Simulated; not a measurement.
# Cu4Ag4S4, PBE: a self-consistent calculation at fixed positions

Program: an electronic-structure code (development build), plane waves with its own PAW datasets. The cell is strained, with displaced atoms. It was generated, and needn't be a real material.

## Input

Lengths are in Å, energies in eV and positions fractional. Keys for the starting density, mixing and convergence are left out.

```yaml
crystal:
  lattice:
    - [4.056158, 0.012204, 0.009031]
    - [0.019879, 6.599616, -0.013559]
    - [0.017696, -0.016311, 7.974438]
  atoms:
    - { symbol: Cu, position: [0.04908, 0.604844, 0.725873] }
    - { symbol: Cu, position: [0.047466, 0.427808, 0.206709] }
    - { symbol: Cu, position: [0.473717, 0.09927, 0.743743] }
    - { symbol: Cu, position: [0.491675, 0.89195, 0.25923] }
    - { symbol: Ag, position: [0.962849, 0.937747, 0.479225] }
    - { symbol: Ag, position: [0.078414, 0.040006, 0.99982] }
    - { symbol: Ag, position: [0.535031, 0.429617, 0.952247] }
    - { symbol: Ag, position: [0.531773, 0.546297, 0.454544] }
    - { symbol: S, position: [0.008057, 0.193277, 0.711498] }
    - { symbol: S, position: [0.996618, 0.769878, 0.208242] }
    - { symbol: S, position: [0.473565, 0.720615, 0.76207] }
    - { symbol: S, position: [0.573182, 0.255091, 0.249941] }
kpoints:
  mp_grid: { grid: [5, 3, 3], shift: [0.5, 0.0, 0.0] }
magnetization:
  spin_polarized: false
scf:
  occupations: { method: cold, width: 0.2639 }
  lower_state_search: "off"
hamiltonian:
  pseudopotentials: { kind: paw }
  xc: pbe
basis:
  ecutwfc: 420
```

## Result

- Free energy: -60471.0425 eV per cell, -5039.2535 eV per atom (its zero depends on the PAW datasets)
- Energy extrapolated to zero smearing: -60471.0425 eV per cell
- Valence electrons: 176
- k-points at the start of the run: 23
- Spin: not polarised

Electrons near each atom are the smooth valence density's integral over a sphere (radii in Å: Cu 1.40, Ag 1.40, S 1.32). The spheres may overlap, only waves up to 11 Å⁻¹ are summed, and the values aren't ionic charges.

| Atom | Electrons |
|---|---|
| Cu 1 | 18.87 |
| Cu 2 | 18.63 |
| Cu 3 | 18.93 |
| Cu 4 | 18.80 |
| Ag 5 | 18.08 |
| Ag 6 | 18.04 |
| Ag 7 | 18.01 |
| Ag 8 | 17.94 |
| S 9 | 5.62 |
| S 10 | 5.57 |
| S 11 | 5.73 |
| S 12 | 5.37 |

Long-wave Fourier components of the smooth valence density, as the integral over the cell of the density times exp(-iG·r), in electrons:

| h k l | d, Å | Re | Im |
|---|---|---|---|
| 0 0 1 | 7.974 | 0.96 | -1.56 |
| 0 1 0 | 6.599 | 0.05 | 3.91 |
| 0 1 -1 | 5.095 | -8.74 | -23.0 |
| 0 1 1 | 5.074 | 4.83 | -22.1 |
| 1 0 0 | 4.056 | -2.35 | -9.71 |
| 0 0 2 | 3.987 | -21.4 | 4.69 |
| 1 0 1 | 3.622 | 6.73 | -11.8 |
| 1 0 -1 | 3.609 | -2.66 | -8.31 |
| 1 1 0 | 3.465 | 1.80 | 2.01 |
| 1 -1 0 | 3.446 | 3.15 | -9.26 |
| 0 1 -2 | 3.419 | 5.65 | -3.33 |
| 0 1 2 | 3.406 | -0.23 | -4.12 |
| 0 2 0 | 3.300 | 51.1 | 1.61 |
| 1 1 1 | 3.180 | -23.3 | -5.85 |

This state isn't known to be the ground state.
